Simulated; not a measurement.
# Cs3GaF6, a composed functional: a self-consistent calculation at fixed positions

Program: an electronic-structure code (development build), plane waves with its own PAW datasets. The cell is strained, with displaced atoms. It was generated, and needn't be a real material.

## Input

Lengths are in Å, energies in eV and positions fractional. Keys for the starting density, mixing and convergence are left out.

```yaml
crystal:
  lattice:
    - [-0.001002, 4.77595, 4.774522]
    - [4.770982, 0.004173, 4.769346]
    - [4.777975, 4.777766, -0.002819]
  atoms:
    - { symbol: Cs, position: [0.736117, 0.762775, 0.765072] }
    - { symbol: Cs, position: [0.214422, 0.290488, 0.228296] }
    - { symbol: Cs, position: [0.996612, 0.023491, 0.989963] }
    - { symbol: Ga, position: [0.496444, 0.520522, 0.488583] }
    - { symbol: F, position: [0.282175, 0.673259, 0.728196] }
    - { symbol: F, position: [0.677581, 0.253266, 0.707067] }
    - { symbol: F, position: [0.695396, 0.361262, 0.290984] }
    - { symbol: F, position: [0.336958, 0.692631, 0.25351] }
    - { symbol: F, position: [0.67292, 0.695476, 0.302558] }
    - { symbol: F, position: [0.2966, 0.296583, 0.697602] }
kpoints:
  mp_grid: { grid: [3, 3, 3], shift: [0.0, 0.5, 0.0] }
magnetization:
  spin_polarized: false
scf:
  occupations: { method: fermi_dirac }
  lower_state_search: "off"
hamiltonian:
  pseudopotentials: { kind: paw }
  xc: { exchange: pbe, correlation: none }
basis:
  ecutwfc: 420
```

## Result

- Free energy: -25319.6391 eV per cell, -2531.9639 eV per atom (its zero depends on the PAW datasets)
- Energy extrapolated to zero smearing: -25319.6391 eV per cell
- Valence electrons: 82
- k-points at the start of the run: 14
- Spin: not polarised

Electrons near each atom are the smooth valence density's integral over a sphere (radii in Å: Cs 1.40, Ga 1.40, F 0.96). The spheres may overlap, only waves up to 11 Å⁻¹ are summed, and the values aren't ionic charges.

| Atom | Electrons |
|---|---|
| Cs 1 | 6.65 |
| Cs 2 | 6.65 |
| Cs 3 | 6.71 |
| Ga 4 | 14.15 |
| F 5 | 6.70 |
| F 6 | 6.70 |
| F 7 | 6.81 |
| F 8 | 6.72 |
| F 9 | 6.82 |
| F 10 | 6.70 |

Long-wave Fourier components of the smooth valence density, as its integral over the cell times exp(-iG·r), in electrons:

| h k l | d, Å | Re | Im |
|---|---|---|---|
| 0 0 1 | 5.517 | -12.3 | -0.41 |
| 1 0 0 | 5.515 | -19.1 | -0.44 |
| 1 1 1 | 5.513 | -23.2 | -1.47 |
| 0 1 0 | 5.507 | -19.9 | 0.89 |
| 0 1 1 | 4.775 | 21.7 | 6.18 |
| 1 0 1 | 4.775 | 21.0 | 0.11 |
| 1 1 0 | 4.773 | 19.9 | -1.79 |
| 1 0 -1 | 3.379 | 12.1 | -3.69 |
| 1 1 2 | 3.378 | 14.2 | -0.16 |
| 2 1 1 | 3.377 | 16.7 | -2.58 |
| 0 1 -1 | 3.375 | 10.3 | -5.25 |
| 1 -1 0 | 3.374 | 15.2 | 5.76 |
| 1 2 1 | 3.373 | 16.4 | 0.96 |
| 0 1 2 | 2.881 | -2.56 | -2.69 |

This state isn't known to be the ground state.
